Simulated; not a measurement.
# Co6Ta2, HSE06: a self-consistent calculation at fixed positions

Program: an electronic-structure code (development build), plane waves with its own PAW datasets. The cell is strained, with displaced atoms. It was generated, and needn't be a real material.

## Input

Lengths are in Å, energies in eV and positions fractional. Keys for the starting density, mixing and convergence are left out.

```yaml
crystal:
  lattice:
    - [3.869656, 0.071561, -3.73318]
    - [-0.012404, 3.61097, -0.083964]
    - [3.862127, -0.096368, 3.72565]
  atoms:
    - { symbol: Co, position: [0.274428, 0.528124, 0.755712] }
    - { symbol: Co, position: [0.762554, 0.485194, 0.24277] }
    - { symbol: Co, position: [0.991974, 0.017761, 0.509163] }
    - { symbol: Co, position: [0.499187, 0.013831, 0.000129] }
    - { symbol: Co, position: [0.268424, 0.489682, 0.248289] }
    - { symbol: Co, position: [0.743459, 0.515759, 0.735982] }
    - { symbol: Ta, position: [0.988238, 0.006824, 0.006233] }
    - { symbol: Ta, position: [0.518084, 0.970988, 0.489682] }
kpoints:
  mp_grid: { grid: [2, 3, 2], shift: [0, 0, 0] }
magnetization:
  spin_polarized: false
scf:
  occupations: { method: fermi_dirac }
hamiltonian:
  pseudopotentials: { kind: paw }
  xc: hse06
basis:
  ecutwfc: 420
```

## Result

The hybrid ran on the mesh above. Its free energy and density were then corrected to a 4×5×4 mesh, by adding the change that a PBE run showed between the two meshes.

- Free energy: -50606.6312 eV per cell, -6325.8289 eV per atom (its zero depends on the PAW datasets)
- Valence electrons: 128
- k-points at the start of the run: 8
- Spin: not polarised

Electrons near each atom are the smooth valence density's integral over a sphere (radii in Å: Co 1.39, Ta 1.40). The spheres may overlap, only waves up to 11 Å⁻¹ are summed, and the values aren't ionic charges.

| Atom | Electrons |
|---|---|
| Co 1 | 16.95 |
| Co 2 | 17.20 |
| Co 3 | 16.91 |
| Co 4 | 16.99 |
| Co 5 | 16.93 |
| Co 6 | 17.05 |
| Ta 7 | 11.19 |
| Ta 8 | 11.28 |

Long-wave Fourier components of the smooth valence density, as its integral over the cell times exp(-iG·r), in electrons:

| h k l | d, Å | Re | Im |
|---|---|---|---|
| 1 0 0 | 5.372 | -3.54 | 2.84 |
| 0 0 1 | 5.360 | 0.09 | -0.24 |
| 1 0 1 | 3.866 | -11.6 | -3.55 |
| 1 0 -1 | 3.726 | -11.7 | -1.15 |
| 0 1 0 | 3.608 | -11.7 | 0.00 |
| 0 1 -1 | 3.047 | 5.53 | -1.54 |
| 1 1 0 | 3.035 | 4.25 | -0.66 |
| 1 -1 0 | 2.957 | 1.66 | 3.59 |
| 0 1 1 | 2.942 | -5.20 | -0.93 |
| 2 0 0 | 2.686 | -11.8 | 8.12 |
| 0 0 2 | 2.680 | -12.5 | -3.70 |
| 1 1 -1 | 2.654 | -12.9 | 0.04 |
| 1 -1 1 | 2.647 | -13.0 | -0.83 |
| 1 1 1 | 2.629 | -11.8 | 6.42 |

This state isn't known to be the ground state.
